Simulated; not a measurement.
# Rh3BGd, PBE: a self-consistent calculation at fixed positions

Program: an electronic-structure code (development build), plane waves with its own PAW datasets. The cell is a known structure type with other elements put in, then strained and with its atoms displaced. It was generated, and needn't be a real material.

## Input

Lengths are in Å, energies in eV and positions fractional. Keys for the starting density, mixing and convergence are left out.

```yaml
crystal:
  lattice:
    - [3.9926, 0.028645, 0.026041]
    - [0.028645, 4.011273, 0.045166]
    - [0.032989, 0.057218, 4.944765]
  atoms:
    - { symbol: Rh, position: [0.966646, 0.589233, 0.459043] }
    - { symbol: Rh, position: [0.498878, 0.014345, 0.470513] }
    - { symbol: B, position: [0.487566, 0.513841, 0.675412] }
    - { symbol: Gd, position: [0.9979, 0.990152, 0.972371] }
    - { symbol: Rh, position: [0.463321, 0.526366, 0.121889] }
kpoints:
  mp_grid: { grid: [5, 5, 4], shift: [0.5, 0.5, 0.0] }
magnetization:
  spin_polarized: false
scf:
  occupations: { method: fermi_dirac }
  lower_state_search: "off"
hamiltonian:
  pseudopotentials: { kind: paw }
  xc: pbe
basis:
  ecutwfc: 420
```

## Result

- Free energy: -28691.8029 eV per cell, -5738.3606 eV per atom (its zero depends on the PAW datasets)
- Energy extrapolated to zero smearing: -28691.3699 eV per cell
- Valence electrons: 72
- k-points at the start of the run: 51
- Spin: not polarised

Electrons near each atom are the smooth valence density's integral over a sphere (radii in Å: Rh 1.40, B 1.15, Gd 1.40). The spheres may overlap, only waves up to 11 Å⁻¹ are summed, and the values aren't ionic charges.

| Atom | Electrons |
|---|---|
| Rh 1 | 16.43 |
| Rh 2 | 16.40 |
| B 3 | 2.78 |
| Gd 4 | 15.92 |
| Rh 5 | 16.46 |

Long-wave Fourier components of the smooth valence density, as its integral over the cell times exp(-iG·r), in electrons:

| h k l | d, Å | Re | Im |
|---|---|---|---|
| 0 0 1 | 4.944 | -4.32 | -11.6 |
| 0 1 0 | 4.010 | 0.15 | 8.86 |
| 1 0 0 | 3.992 | -1.88 | -0.34 |
| 0 1 1 | 3.150 | 4.02 | 5.75 |
| 1 0 1 | 3.126 | 2.82 | 3.49 |
| 1 0 -1 | 3.086 | 4.97 | -11.0 |
| 0 1 -1 | 3.080 | -0.73 | -11.1 |
| 1 1 0 | 2.849 | 1.64 | 5.77 |
| 1 -1 0 | 2.809 | 3.09 | -4.42 |
| 1 1 1 | 2.496 | 32.7 | -2.67 |
| 0 0 2 | 2.472 | 23.9 | 0.86 |
| 1 -1 -1 | 2.450 | 27.9 | 8.82 |
| 1 1 -1 | 2.442 | 29.5 | -2.44 |
| 1 -1 1 | 2.436 | 28.9 | 8.48 |

This state isn't known to be the ground state.
